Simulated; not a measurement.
# Pb2Se2Br6, a composed functional: a self-consistent calculation at fixed positions

Program: an electronic-structure code (development build), plane waves with its own PAW datasets. The cell is a known structure type with other elements put in, then strained and with its atoms displaced. It was generated, and needn't be a real material.

## Input

Lengths are in Å, energies in eV and positions fractional. Keys for the starting density, mixing and convergence are left out.

```yaml
crystal:
  lattice:
    - [5.406225, 0.210096, 0.057936]
    - [0.254947, 7.094022, 0.047654]
    - [-2.166941, -0.032401, 7.967667]
  atoms:
    - { symbol: Pb, position: [0.644435, 0.25341, 0.29043] }
    - { symbol: Pb, position: [0.366262, 0.749768, 0.696936] }
    - { symbol: Se, position: [0.090205, 0.745225, 0.168381] }
    - { symbol: Se, position: [0.914952, 0.249215, 0.840367] }
    - { symbol: Br, position: [0.717785, 0.740526, 0.12414] }
    - { symbol: Br, position: [0.303928, 0.248953, 0.885393] }
    - { symbol: Br, position: [0.206329, 0.51338, 0.339514] }
    - { symbol: Br, position: [0.802318, 0.007381, 0.659708] }
    - { symbol: Br, position: [0.80523, 0.486425, 0.663342] }
    - { symbol: Br, position: [0.211842, 0.984067, 0.343638] }
kpoints:
  mp_grid: { grid: [2, 2, 1], shift: [0, 0, 0] }
magnetization:
  spin_polarized: false
scf:
  occupations: { method: gaussian, width: 0.1243 }
hamiltonian:
  pseudopotentials: { kind: paw }
  xc:
    exchange: hjs_pbesol
    correlation: pbesol
    exx: { coeff: 0.253, omega: 0.197 }
basis:
  ecutwfc: 420
```

## Result

The hybrid ran on the mesh above. Its free energy and density were then corrected to a 4×3×3 mesh, by adding the change that a PBEsol run showed between the two meshes.

- Free energy: -50973.2989 eV per cell, -5097.3299 eV per atom (its zero depends on the PAW datasets)
- Valence electrons: 102
- k-points at the start of the run: 4
- Spin: not polarised

Electrons near each atom are the smooth valence density's integral over a sphere (radii in Å: Pb 1.40, Se 1.40, Br 1.40). The spheres may overlap, only waves up to 11 Å⁻¹ are summed, and the values aren't ionic charges.

| Atom | Electrons |
|---|---|
| Pb 1 | 11.79 |
| Pb 2 | 11.80 |
| Se 3 | 15.96 |
| Se 4 | 15.69 |
| Br 5 | 6.57 |
| Br 6 | 6.41 |
| Br 7 | 6.34 |
| Br 8 | 6.20 |
| Br 9 | 6.27 |
| Br 10 | 6.24 |

Long-wave Fourier components of the smooth valence density, as its integral over the cell times exp(-iG·r), in electrons:

| h k l | d, Å | Re | Im |
|---|---|---|---|
| 0 0 1 | 7.990 | 3.81 | -0.82 |
| 0 1 0 | 7.078 | -0.85 | 0.27 |
| 0 1 1 | 5.331 | 10.4 | -1.02 |
| 0 1 -1 | 5.266 | -11.6 | -2.79 |
| 1 0 0 | 5.221 | 12.7 | 0.07 |
| 1 0 -1 | 4.984 | 17.0 | 1.04 |
| 1 1 0 | 4.362 | 21.1 | -0.34 |
| 1 1 -1 | 4.204 | -33.5 | 1.18 |
| 1 -1 0 | 4.058 | -21.2 | -0.07 |
| 0 0 2 | 3.995 | -33.7 | -0.49 |
| 1 -1 -1 | 3.957 | 32.4 | -1.59 |
| 1 0 1 | 3.939 | 4.91 | 0.54 |
| 1 0 -2 | 3.648 | -4.19 | -1.44 |
| 0 2 0 | 3.539 | -33.5 | -0.57 |

This state isn't known to be the ground state.
